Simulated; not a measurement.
# CsO2Pd3, LDA: a self-consistent calculation at fixed positions

Program: an electronic-structure code (development build), plane waves with its own PAW datasets. The cell is a known structure type with other elements put in, at an estimated volume. It was generated, and needn't be a real material.

## Input

Lengths are in Å, energies in eV and positions fractional. Keys for the starting density, mixing and convergence are left out.

```yaml
crystal:
  lattice:
    - [2.703564, 4.682706, 0.0]
    - [-2.703564, 4.682706, 0.0]
    - [0.0, 0.0, 5.604874]
  atoms:
    - { symbol: Cs, position: [0.0, 0.0, 0.5] }
    - { symbol: O, position: [0.3333, 0.3334, 0.19] }
    - { symbol: O, position: [0.6667, 0.6666, 0.81] }
    - { symbol: Pd, position: [0.5, 0.0, 0.0], spin: 1, spin_axis: [0.60143, -0.25055, 0.75862] }
    - { symbol: Pd, position: [0.5, 0.5, 0.0], spin: 1, spin_axis: [-0.29823, -0.90164, 0.31322] }
    - { symbol: Pd, position: [0.0, 0.5, 0.0], spin: 1, spin_axis: [0.1763, 0.9703, -0.16565] }
kpoints:
  mp_grid: { grid: [4, 4, 3], shift: [0.0, 0.0, 0.0] }
magnetization:
  noncollinear: true
  spin_orbit: false
scf:
  occupations: { method: fermi_dirac }
hamiltonian:
  pseudopotentials: { kind: paw }
  xc: lda
basis:
  ecutwfc: 420
```

## Result

- Free energy: -27146.2737 eV per cell, -4524.3789 eV per atom (its zero depends on the PAW datasets)
- Energy extrapolated to zero smearing: -27146.2197 eV per cell
- Valence electrons: 75
- k-points at the start of the run: 26
- Spin: spinor wavefunctions, with every site's spin moment under 0.01 μB

Electrons near each atom are the smooth valence density's integral over a sphere (radii in Å: Cs 1.40, O 0.95, Pd 1.40). The spheres may overlap, only waves up to 11 Å⁻¹ are summed, and the values aren't ionic charges.

| Atom | Electrons |
|---|---|
| Cs 1 | 6.65 |
| O 2 | 5.77 |
| O 3 | 5.77 |
| Pd 4 | 17.76 |
| Pd 5 | 17.76 |
| Pd 6 | 17.76 |

Long-wave Fourier components of the smooth valence density, as its integral over the cell times exp(-iG·r), in electrons:

| h k l | d, Å | Re | Im |
|---|---|---|---|
| 0 0 1 | 5.605 | 44.8 | 0.00 |
| 0 1 0 | 4.683 | -14.6 | 0.00 |
| 1 0 0 | 4.683 | -14.6 | 0.00 |
| 1 1 0 | 4.683 | -14.6 | 0.00 |
| 0 1 1 | 3.594 | -26.5 | 0.00 |
| 0 1 -1 | 3.594 | -11.1 | 0.00 |
| 1 0 1 | 3.594 | -26.5 | 0.00 |
| 1 0 -1 | 3.594 | -11.1 | 0.00 |
| 1 1 1 | 3.594 | -11.1 | 0.00 |
| 1 1 -1 | 3.594 | -26.5 | 0.00 |
| 0 0 2 | 2.802 | 29.1 | 0.00 |
| 1 -1 0 | 2.704 | -0.20 | 0.00 |
| 1 2 0 | 2.704 | -0.20 | 0.00 |
| 2 1 0 | 2.704 | -0.20 | 0.00 |

This state isn't known to be the ground state.
